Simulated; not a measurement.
# Sn8Ta4, r2SCAN: a self-consistent calculation at fixed positions

Program: an electronic-structure code (development build), plane waves with its own PAW datasets. The cell is a known structure type with other elements put in, at an estimated volume. It was generated, and needn't be a real material.

## Input

Lengths are in Å, energies in eV and positions fractional. Keys for the starting density, mixing and convergence are left out.

```yaml
crystal:
  lattice:
    - [0.0, 5.596876, 0.0]
    - [0.0, -2.798438, 9.508522]
    - [4.911443, 2.798438, 0.0]
  atoms:
    - { symbol: Sn, position: [0.83095, 0.0, 0.3381] }
    - { symbol: Sn, position: [0.16905, 0.0, 0.6619] }
    - { symbol: Sn, position: [0.41905, 0.5, 0.1619] }
    - { symbol: Sn, position: [0.08095, 0.5, 0.8381] }
    - { symbol: Ta, position: [0.12681, 0.25362, 0.0] }
    - { symbol: Ta, position: [0.87319, 0.74638, 0.0] }
    - { symbol: Ta, position: [0.12319, 0.24638, 0.5] }
    - { symbol: Ta, position: [0.37681, 0.75362, 0.5] }
    - { symbol: Sn, position: [0.41754, 0.83508, 0.0] }
    - { symbol: Sn, position: [0.58246, 0.16492, 0.0] }
    - { symbol: Sn, position: [0.83246, 0.66492, 0.5] }
    - { symbol: Sn, position: [0.66754, 0.33508, 0.5] }
kpoints:
  mp_grid: { grid: [4, 2, 4], shift: [0.0, 0.0, 0.5] }
magnetization:
  spin_polarized: false
scf:
  occupations: { method: fermi_dirac }
  lower_state_search: "off"
hamiltonian:
  pseudopotentials: { kind: paw }
  xc: r2scan
basis:
  ecutwfc: 500
```

## Result

- Free energy: -88086.3143 eV per cell, -7340.5262 eV per atom (its zero depends on the PAW datasets)
- Energy extrapolated to zero smearing: -88086.2090 eV per cell
- Valence electrons: 164
- k-points at the start of the run: 12
- Spin: not polarised

Electrons near each atom are the smooth valence density's integral over a sphere (radii in Å: Sn 1.40, Ta 1.40). The spheres may overlap, only waves up to 11 Å⁻¹ are summed, and the values aren't ionic charges.

| Atom | Electrons |
|---|---|
| Sn 1 | 12.37 |
| Sn 2 | 12.36 |
| Sn 3 | 12.37 |
| Sn 4 | 12.36 |
| Ta 5 | 11.29 |
| Ta 6 | 11.29 |
| Ta 7 | 11.29 |
| Ta 8 | 11.29 |
| Sn 9 | 12.35 |
| Sn 10 | 12.35 |
| Sn 11 | 12.35 |
| Sn 12 | 12.35 |

Long-wave Fourier components of the smooth valence density, as its integral over the cell times exp(-iG·r), in electrons:

| h k l | d, Å | Re | Im |
|---|---|---|---|
| 0 2 0 | 4.754 | -16.1 | 0.00 |
| 1 0 0 | 4.711 | 5.19 | -5.19 |
| 1 0 1 | 4.711 | 5.19 | 5.19 |
| 1 -1 0 | 4.711 | 5.19 | 5.19 |
| 1 -1 1 | 4.711 | 5.19 | -5.19 |
| 0 1 1 | 4.364 | -1.50 | 0.00 |
| 0 1 -1 | 4.364 | -1.50 | 0.00 |
| 1 1 0 | 3.858 | -3.16 | -3.16 |
| 1 1 1 | 3.858 | -3.16 | 3.16 |
| 1 -2 0 | 3.858 | -3.17 | 3.17 |
| 1 -2 1 | 3.858 | -3.17 | -3.17 |
| 1 2 0 | 2.996 | 13.1 | -13.1 |
| 1 2 1 | 2.996 | 13.1 | 13.1 |
| 1 -3 0 | 2.996 | 13.1 | 13.1 |

This state isn't known to be the ground state.
